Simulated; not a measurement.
# Sn4Cu4Gd3, r2SCAN: a self-consistent calculation at fixed positions

Program: an electronic-structure code (development build), plane waves with its own PAW datasets. The cell matches entry 1525307 of the Crystallography Open Database, at 0.998 times its volume per atom.

## Input

Lengths are in Å, energies in eV and positions fractional. Keys for the starting density, mixing and convergence are left out.

```yaml
crystal:
  lattice:
    - [0.0, 0.0, 4.471347]
    - [0.0, -6.941881, 0.0]
    - [7.364131, 3.470941, -2.235673]
  atoms:
    - { symbol: Sn, position: [0.5, 0.799, 0.0] }
    - { symbol: Sn, position: [0.5, 0.201, 0.0] }
    - { symbol: Cu, position: [0.327, 0.141, 0.654] }
    - { symbol: Cu, position: [0.673, 0.859, 0.346] }
    - { symbol: Cu, position: [0.327, 0.513, 0.654] }
    - { symbol: Cu, position: [0.673, 0.487, 0.346] }
    - { symbol: Gd, position: [0.0, 0.5, 0.0] }
    - { symbol: Gd, position: [0.129, 0.129, 0.258] }
    - { symbol: Gd, position: [0.871, 0.871, 0.742] }
    - { symbol: Sn, position: [0.215, 0.715, 0.43] }
    - { symbol: Sn, position: [0.785, 0.285, 0.57] }
kpoints:
  mp_grid: { grid: [4, 3, 3], shift: [0.0, 0.0, 0.0] }
magnetization:
  spin_polarized: false
scf:
  occupations: { method: fermi_dirac }
hamiltonian:
  pseudopotentials: { kind: paw }
  xc: r2scan
basis:
  ecutwfc: 500
```

## Result

- Free energy: -78699.9231 eV per cell, -7154.5385 eV per atom (its zero depends on the PAW datasets)
- Energy extrapolated to zero smearing: -78699.6704 eV per cell
- Valence electrons: 186
- k-points at the start of the run: 19 (the crystal's symmetry wasn't imposed)
- Spin: not polarised

Electrons near each atom are the smooth valence density's integral over a sphere (radii in Å: Sn 1.40, Cu 1.40, Gd 1.40). The spheres may overlap, only waves up to 11 Å⁻¹ are summed, and the values aren't ionic charges.

| Atom | Electrons |
|---|---|
| Sn 1 | 12.54 |
| Sn 2 | 12.54 |
| Cu 3 | 18.58 |
| Cu 4 | 18.58 |
| Cu 5 | 18.58 |
| Cu 6 | 18.58 |
| Gd 7 | 15.90 |
| Gd 8 | 15.87 |
| Gd 9 | 15.87 |
| Sn 10 | 12.48 |
| Sn 11 | 12.48 |

Long-wave Fourier components of the smooth valence density, as its integral over the cell times exp(-iG·r), in electrons:

| h k l | d, Å | Re | Im |
|---|---|---|---|
| 0 0 1 | 7.364 | -24.1 | 0.00 |
| 0 1 -1 | 6.279 | -5.00 | 0.00 |
| 0 1 0 | 6.279 | -4.99 | 0.00 |
| 1 0 0 | 4.279 | -15.4 | 0.00 |
| 1 0 -1 | 4.279 | -15.4 | 0.00 |
| 0 1 -2 | 4.008 | 11.3 | 0.00 |
| 0 1 1 | 4.008 | 11.3 | 0.00 |
| 1 1 -1 | 3.759 | 12.0 | 0.00 |
| 1 -1 0 | 3.759 | 12.0 | 0.00 |
| 0 0 2 | 3.682 | -3.24 | 0.00 |
| 0 2 -1 | 3.471 | -4.41 | 0.00 |
| 1 -1 1 | 3.348 | -15.4 | 0.00 |
| 1 1 0 | 3.348 | -15.4 | 0.00 |
| 1 1 -2 | 3.348 | -15.4 | 0.00 |

This state isn't known to be the ground state.
